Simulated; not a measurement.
# Ag2Dy2O6, r2SCAN: a self-consistent calculation at fixed positions

Program: an electronic-structure code (development build), plane waves with its own PAW datasets. The cell is a known structure type with other elements put in, at an estimated volume. It was generated, and needn't be a real material.

## Input

Lengths are in Å, energies in eV and positions fractional. Keys for the starting density, mixing and convergence are left out.

```yaml
crystal:
  lattice:
    - [2.442208, -1.800555, -4.486963]
    - [0.0, 3.034199, -4.486963]
    - [3.564491, 1.800555, 4.486963]
  atoms:
    - { symbol: Ag, position: [0.342, 0.342, 0.026] }
    - { symbol: Ag, position: [0.658, 0.658, 0.974] }
    - { symbol: Dy, position: [0.156, 0.156, 0.468], spin: 5.0 }
    - { symbol: Dy, position: [0.844, 0.844, 0.532], spin: 5.0 }
    - { symbol: O, position: [0.54, 0.97, 0.77] }
    - { symbol: O, position: [0.26, 0.54, 0.77] }
    - { symbol: O, position: [0.97, 0.26, 0.77] }
    - { symbol: O, position: [0.46, 0.03, 0.23] }
    - { symbol: O, position: [0.74, 0.46, 0.23] }
    - { symbol: O, position: [0.03, 0.74, 0.23] }
kpoints:
  mp_grid: { grid: [4, 4, 4], shift: [0.0, 0.0, 0.0] }
magnetization:
  spin_polarized: true
scf:
  occupations: { method: fermi_dirac }
hamiltonian:
  pseudopotentials: { kind: paw }
  xc: r2scan
basis:
  ecutwfc: 500
```

## Result

- Free energy: -39855.2210 eV per cell, -3985.5221 eV per atom (its zero depends on the PAW datasets)
- Energy extrapolated to zero smearing: -39855.1417 eV per cell
- Valence electrons: 114
- k-points at the start of the run: 14
- Spin: collinear
- Total spin moment of the cell: about 6.8 μB

Electrons near each atom are the smooth valence density's integral over a sphere (radii in Å: Ag 1.40, Dy 1.40, O 0.95). The spheres may overlap, only waves up to 11 Å⁻¹ are summed, and the values aren't ionic charges. The spin moments are the program's own, from other spheres that don't overlap.

| Atom | Electrons | Spin moment, μB |
|---|---|---|
| Ag 1 | 18.43 | -0.69 |
| Ag 2 | 18.43 | -0.69 |
| Dy 3 | 18.06 | 4.92 |
| Dy 4 | 18.06 | 4.92 |
| O 5 | 5.72 | -0.28 |
| O 6 | 5.72 | -0.28 |
| O 7 | 5.72 | -0.28 |
| O 8 | 5.72 | -0.28 |
| O 9 | 5.72 | -0.28 |
| O 10 | 5.72 | -0.28 |

Long-wave Fourier components of the smooth valence density, as its integral over the cell times exp(-iG·r), in electrons:

| h k l | d, Å | Re | Im |
|---|---|---|---|
| 0 0 1 | 5.128 | 3.86 | 0.00 |
| 0 1 0 | 4.487 | 0.04 | 0.00 |
| 1 1 -1 | 4.487 | 0.04 | 0.00 |
| 1 0 0 | 4.487 | 0.04 | 0.00 |
| 0 1 -1 | 4.005 | -29.0 | 0.00 |
| 1 1 0 | 4.005 | -29.0 | 0.00 |
| 1 0 -1 | 4.005 | -29.0 | 0.00 |
| 0 1 1 | 2.974 | -29.5 | 0.00 |
| 1 1 -2 | 2.974 | -29.5 | 0.00 |
| 1 0 1 | 2.974 | -29.5 | 0.00 |
| 1 2 -1 | 2.708 | 35.1 | 0.00 |
| 1 -1 0 | 2.708 | 35.1 | 0.00 |
| 2 1 -1 | 2.708 | 35.1 | 0.00 |
| 0 1 -2 | 2.573 | -1.98 | 0.00 |

This state isn't known to be the ground state. An open f shell has many self-consistent states, and a run often ends in a higher one.
